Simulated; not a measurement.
# Au2S, r2SCAN: a self-consistent calculation at fixed positions

Program: an electronic-structure code (development build), plane waves with its own PAW datasets. The cell is a crystal's, with a point defect. It was generated, and needn't be a real material.

## Input

Lengths are in Å, energies in eV and positions fractional. Keys for the starting density, mixing and convergence are left out.

```yaml
crystal:
  lattice:
    - [3.824829, 0.089034, 0.077297]
    - [-1.835309, 3.306876, -0.056254]
    - [0.125453, -0.032994, 6.456855]
  atoms:
    - { symbol: Au, position: [0.655753, 0.282411, 0.030657] }
    - { symbol: Au, position: [0.313862, 0.700828, 0.504168] }
    - { symbol: S, position: [0.33559, 0.627437, 0.868805] }
kpoints:
  mp_grid: { grid: [5, 5, 3], shift: [0.0, 0.0, 0.5] }
magnetization:
  spin_polarized: false
scf:
  occupations: { method: cold, width: 0.1628 }
  lower_state_search: "off"
hamiltonian:
  pseudopotentials: { kind: paw }
  xc: r2scan
basis:
  ecutwfc: 500
```

## Result

- Free energy: -27230.6181 eV per cell, -9076.8727 eV per atom (its zero depends on the PAW datasets)
- Energy extrapolated to zero smearing: -27230.6124 eV per cell
- Valence electrons: 44
- k-points at the start of the run: 38
- Spin: not polarised

Electrons near each atom are the smooth valence density's integral over a sphere (radii in Å: Au 1.40, S 1.32). The spheres may overlap, only waves up to 11 Å⁻¹ are summed, and the values aren't ionic charges.

| Atom | Electrons |
|---|---|
| Au 1 | 17.79 |
| Au 2 | 17.64 |
| S 3 | 5.37 |

Long-wave Fourier components of the smooth valence density, as the integral over the cell of the density times exp(-iG·r), in electrons:

| h k l | d, Å | Re | Im |
|---|---|---|---|
| 0 0 1 | 6.453 | 3.03 | 0.89 |
| 1 0 0 | 3.386 | -13.8 | -3.78 |
| 0 1 0 | 3.349 | -8.53 | 1.80 |
| 1 -1 0 | 3.253 | -18.9 | 2.00 |
| 0 0 2 | 3.226 | 23.8 | -2.49 |
| 1 0 1 | 3.036 | 1.05 | 19.2 |
| 0 1 -1 | 2.986 | 3.89 | -20.2 |
| 1 0 -1 | 2.963 | -6.35 | 18.5 |
| 0 1 1 | 2.958 | -3.70 | -21.9 |
| 1 -1 1 | 2.953 | -3.13 | -13.2 |
| 1 -1 -1 | 2.860 | 3.74 | -14.5 |
| 1 0 2 | 2.371 | -4.68 | 0.01 |
| 1 -1 2 | 2.338 | -16.1 | 2.23 |
| 0 1 -2 | 2.337 | -0.58 | 0.55 |

This state isn't known to be the ground state.
